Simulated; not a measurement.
# MgPd3, PBE: a self-consistent calculation at fixed positions

Program: an electronic-structure code (development build), plane waves with its own PAW datasets. The system is an isolated atom, molecule or cluster in a periodic box.

## Input

Lengths are in Å, energies in eV and positions fractional. Keys for the starting density, mixing and convergence are left out.

```yaml
crystal:
  lattice:
    - [14.635058, 0.0, 0.0]
    - [0.0, 14.635058, 0.0]
    - [0.0, 0.0, 14.635058]
  atoms:
    - { symbol: Mg, position: [0.5, 0.5, 0.5] }
    - { symbol: Pd, position: [0.455130945, 0.351782727, 0.607384197] }
    - { symbol: Pd, position: [0.455130945, 0.648217273, 0.607384197] }
    - { symbol: Pd, position: [0.683739796, 0.5, 0.465290133] }
kpoints:
  mp_grid: { grid: [1, 1, 1], shift: [0.0, 0.0, 0.0] }
magnetization:
  spin_polarized: false
scf:
  occupations: { method: fermi_dirac }
  lower_state_search: "off"
hamiltonian:
  pseudopotentials: { kind: paw }
  xc: pbe
basis:
  ecutwfc: 420
```

## Result

- Free energy: -22833.7640 eV per cell, -5708.4410 eV per atom (its zero depends on the PAW datasets)
- Energy extrapolated to zero smearing: -22833.7293 eV per cell
- Valence electrons: 64
- k-points at the start of the run: 1
- Spin: not polarised

Electrons near each atom are the smooth valence density's integral over a sphere (radii in Å: Mg 1.40, Pd 1.40). The spheres may overlap, only waves up to 11 Å⁻¹ are summed, and the values aren't ionic charges.

| Atom | Electrons |
|---|---|
| Mg 1 | 8.77 |
| Pd 2 | 16.99 |
| Pd 3 | 16.99 |
| Pd 4 | 16.99 |

Long-wave Fourier components of the smooth valence density, as its integral over the cell times exp(-iG·r), in electrons:

| h k l | d, Å | Re | Im |
|---|---|---|---|
| 0 0 1 | 14.635 | -54.6 | 18.3 |
| 0 1 0 | 14.635 | -48.5 | 0.00 |
| 1 0 0 | 14.635 | -50.8 | 6.38 |
| 0 1 1 | 10.348 | 42.6 | -9.28 |
| 0 1 -1 | 10.348 | 42.6 | 9.28 |
| 1 0 1 | 10.348 | 51.8 | -27.2 |
| 1 0 -1 | 10.348 | 33.0 | 11.3 |
| 1 1 0 | 10.348 | 36.5 | -10.1 |
| 1 -1 0 | 10.348 | 36.5 | -10.1 |
| 1 1 1 | 8.450 | -38.2 | 21.5 |
| 1 1 -1 | 8.450 | -24.4 | 0.00 |
| 1 -1 1 | 8.450 | -38.2 | 21.5 |
| 1 -1 -1 | 8.450 | -24.4 | 0.00 |
| 0 0 2 | 7.317 | 31.7 | -25.6 |

This state isn't known to be the ground state.
